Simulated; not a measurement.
# Au2Cl4Hg, r2SCAN: a self-consistent calculation at fixed positions

Program: an electronic-structure code (development build), plane waves with its own PAW datasets. The cell is a crystal's, with a point defect. It was generated, and needn't be a real material.

## Input

Lengths are in Å, energies in eV and positions fractional. Keys for the starting density, mixing and convergence are left out.

```yaml
crystal:
  lattice:
    - [4.265631, 0.047679, -0.047386]
    - [0.041797, 3.736734, 0.06463]
    - [-0.136811, 0.212852, 11.655971]
  atoms:
    - { symbol: Au, position: [0.003729, 0.489149, 0.995668] }
    - { symbol: Au, position: [0.49888, 0.009069, 0.488501] }
    - { symbol: Cl, position: [0.198203, 0.001219, 0.11988] }
    - { symbol: Cl, position: [0.346187, 0.489832, 0.631195] }
    - { symbol: Cl, position: [0.665587, 0.492797, 0.368443] }
    - { symbol: Cl, position: [0.81575, 0.00473, 0.86439] }
    - { symbol: Hg, position: [0.830045, 0.427112, 0.716662] }
kpoints:
  mp_grid: { grid: [4, 5, 2], shift: [0.0, 0.5, 0.0] }
magnetization:
  spin_polarized: false
scf:
  occupations: { method: fermi_dirac, width: 0.0916 }
  lower_state_search: "off"
hamiltonian:
  pseudopotentials: { kind: paw }
  xc: r2scan
basis:
  ecutwfc: 500
```

## Result

- Free energy: -44488.8464 eV per cell, -6355.5495 eV per atom (its zero depends on the PAW datasets)
- Energy extrapolated to zero smearing: -44488.8207 eV per cell
- Valence electrons: 86
- k-points at the start of the run: 22
- Spin: not polarised

Electrons near each atom are the smooth valence density's integral over a sphere (radii in Å: Au 1.40, Cl 1.28, Hg 1.40). The spheres may overlap, only waves up to 11 Å⁻¹ are summed, and the values aren't ionic charges.

| Atom | Electrons |
|---|---|
| Au 1 | 17.76 |
| Au 2 | 17.79 |
| Cl 3 | 6.19 |
| Cl 4 | 6.40 |
| Cl 5 | 6.22 |
| Cl 6 | 6.37 |
| Hg 7 | 18.79 |

Long-wave Fourier components of the smooth valence density, as its integral over the cell times exp(-iG·r), in electrons:

| h k l | d, Å | Re | Im |
|---|---|---|---|
| 0 0 1 | 11.648 | -3.72 | 18.3 |
| 0 0 2 | 5.824 | 15.6 | -3.76 |
| 1 0 0 | 4.264 | 5.71 | 13.2 |
| 1 0 -1 | 4.035 | 46.2 | -12.4 |
| 1 0 1 | 3.974 | 19.3 | 5.04 |
| 0 0 3 | 3.883 | 9.39 | -14.9 |
| 0 1 0 | 3.734 | -12.9 | -8.79 |
| 0 1 1 | 3.594 | -6.06 | -12.0 |
| 0 1 -1 | 3.519 | -18.3 | 14.6 |
| 1 0 -2 | 3.479 | 3.76 | -9.04 |
| 1 0 2 | 3.403 | -15.1 | -15.3 |
| 0 1 2 | 3.196 | 8.80 | 9.48 |
| 0 1 -2 | 3.093 | 12.9 | -1.87 |
| 0 0 4 | 2.912 | 17.5 | 12.2 |

This state isn't known to be the ground state.
